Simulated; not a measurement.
# BeNi, PBE: a self-consistent calculation at fixed positions

Program: an electronic-structure code (development build), plane waves with its own PAW datasets. The cell is a known structure type with other elements put in, at an estimated volume. It was generated, and needn't be a real material.

## Input

Lengths are in Å, energies in eV and positions fractional. Keys for the starting density, mixing and convergence are left out.

```yaml
crystal:
  lattice:
    - [2.65925, 0.0, 0.0]
    - [0.0, 2.65925, 0.0]
    - [0.0, 0.0, 2.65925]
  atoms:
    - { symbol: Be, position: [0.0, 0.0, 0.0] }
    - { symbol: Ni, position: [0.5, 0.5, 0.5] }
kpoints:
  mp_grid: { grid: [7, 7, 7], shift: [0.5, 0.5, 0.5] }
magnetization:
  spin_polarized: false
scf:
  occupations: { method: fermi_dirac }
  lower_state_search: "off"
hamiltonian:
  pseudopotentials: { kind: paw }
  xc: pbe
basis:
  ecutwfc: 420
```

## Result

- Free energy: -5933.4054 eV per cell, -2966.7027 eV per atom (its zero depends on the PAW datasets)
- Energy extrapolated to zero smearing: -5933.3896 eV per cell
- Valence electrons: 20
- k-points at the start of the run: 20
- Spin: not polarised

Electrons near each atom are the smooth valence density's integral over a sphere (radii in Å: Be 1.31, Ni 1.38). The spheres may overlap, only waves up to 11 Å⁻¹ are summed, and the values aren't ionic charges.

| Atom | Electrons |
|---|---|
| Be 1 | 2.28 |
| Ni 2 | 18.04 |

Long-wave Fourier components of the smooth valence density, as its integral over the cell times exp(-iG·r), in electrons:

| h k l | d, Å | Re | Im |
|---|---|---|---|
| 0 0 1 | 2.659 | -12.4 | 0.00 |
| 0 1 0 | 2.659 | -12.4 | 0.00 |
| 1 0 0 | 2.659 | -12.4 | 0.00 |
| 0 1 1 | 1.880 | 9.88 | 0.00 |
| 0 1 -1 | 1.880 | 9.88 | 0.00 |
| 1 0 1 | 1.880 | 9.88 | 0.00 |
| 1 0 -1 | 1.880 | 9.88 | 0.00 |
| 1 1 0 | 1.880 | 9.88 | 0.00 |
| 1 -1 0 | 1.880 | 9.88 | 0.00 |
| 1 1 1 | 1.535 | -8.10 | 0.00 |
| 1 1 -1 | 1.535 | -8.10 | 0.00 |
| 1 -1 1 | 1.535 | -8.10 | 0.00 |
| 1 -1 -1 | 1.535 | -8.10 | 0.00 |
| 0 0 2 | 1.330 | 6.58 | 0.00 |

This state isn't known to be the ground state.
